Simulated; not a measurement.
# Si2Se4, Hartree-Fock: a self-consistent calculation at fixed positions

Program: an electronic-structure code (development build), plane waves with its own PAW datasets. The cell is a known structure type with other elements put in, at an estimated volume. It was generated, and needn't be a real material.

## Input

Lengths are in Å, energies in eV and positions fractional. Keys for the starting density, mixing and convergence are left out.

```yaml
crystal:
  lattice:
    - [3.323114, 0.0, 0.0]
    - [-1.661557, 2.877904, 0.0]
    - [0.0, 0.0, 12.928011]
  atoms:
    - { symbol: Si, position: [0.33333, 0.66667, 0.25] }
    - { symbol: Si, position: [0.66666, 0.33333, 0.75] }
    - { symbol: Se, position: [0.33333, 0.66667, 0.629] }
    - { symbol: Se, position: [0.66666, 0.33333, 0.129] }
    - { symbol: Se, position: [0.33333, 0.66667, 0.871] }
    - { symbol: Se, position: [0.66667, 0.33334, 0.371] }
kpoints:
  mp_grid: { grid: [4, 4, 1], shift: [0, 0, 0] }
magnetization:
  spin_polarized: false
scf:
  occupations: { method: fermi_dirac, width: 0.0925 }
hamiltonian:
  pseudopotentials: { kind: paw }
  xc: hf
basis:
  ecutwfc: 420
```

## Result

The hybrid ran on the mesh above. Its free energy and density were then corrected to a 6×6×2 mesh, by adding the change that a PBE run showed between the two meshes.

- Free energy: -22962.7738 eV per cell, -3827.1290 eV per atom (its zero depends on the PAW datasets)
- Valence electrons: 72
- k-points at the start of the run: 4
- Spin: not polarised

Electrons near each atom are the smooth valence density's integral over a sphere (radii in Å: Si 1.40, Se 1.40). The spheres may overlap, only waves up to 11 Å⁻¹ are summed, and the values aren't ionic charges.

| Atom | Electrons |
|---|---|
| Si 1 | 3.42 |
| Si 2 | 3.42 |
| Se 3 | 15.21 |
| Se 4 | 15.21 |
| Se 5 | 15.21 |
| Se 6 | 15.21 |

Long-wave Fourier components of the smooth valence density, as its integral over the cell times exp(-iG·r), in electrons:

| h k l | d, Å | Re | Im |
|---|---|---|---|
| 0 0 2 | 6.464 | -8.69 | 0.00 |
| 0 0 4 | 3.232 | -43.0 | 0.00 |
| 0 1 0 | 2.878 | -22.3 | 0.00 |
| 1 0 0 | 2.878 | -22.3 | 0.00 |
| 1 -1 0 | 2.878 | -22.3 | 0.00 |
| 0 1 1 | 2.809 | -25.0 | 0.00 |
| 0 1 -1 | 2.809 | 25.0 | 0.00 |
| 1 0 1 | 2.809 | 25.0 | 0.00 |
| 1 0 -1 | 2.809 | -25.0 | 0.00 |
| 1 -1 1 | 2.809 | -25.0 | 0.00 |
| 1 -1 -1 | 2.809 | 25.0 | 0.00 |
| 0 1 2 | 2.629 | 1.66 | 0.00 |
| 0 1 -2 | 2.629 | 1.66 | 0.00 |
| 1 0 2 | 2.629 | 1.66 | 0.00 |

This state isn't known to be the ground state.
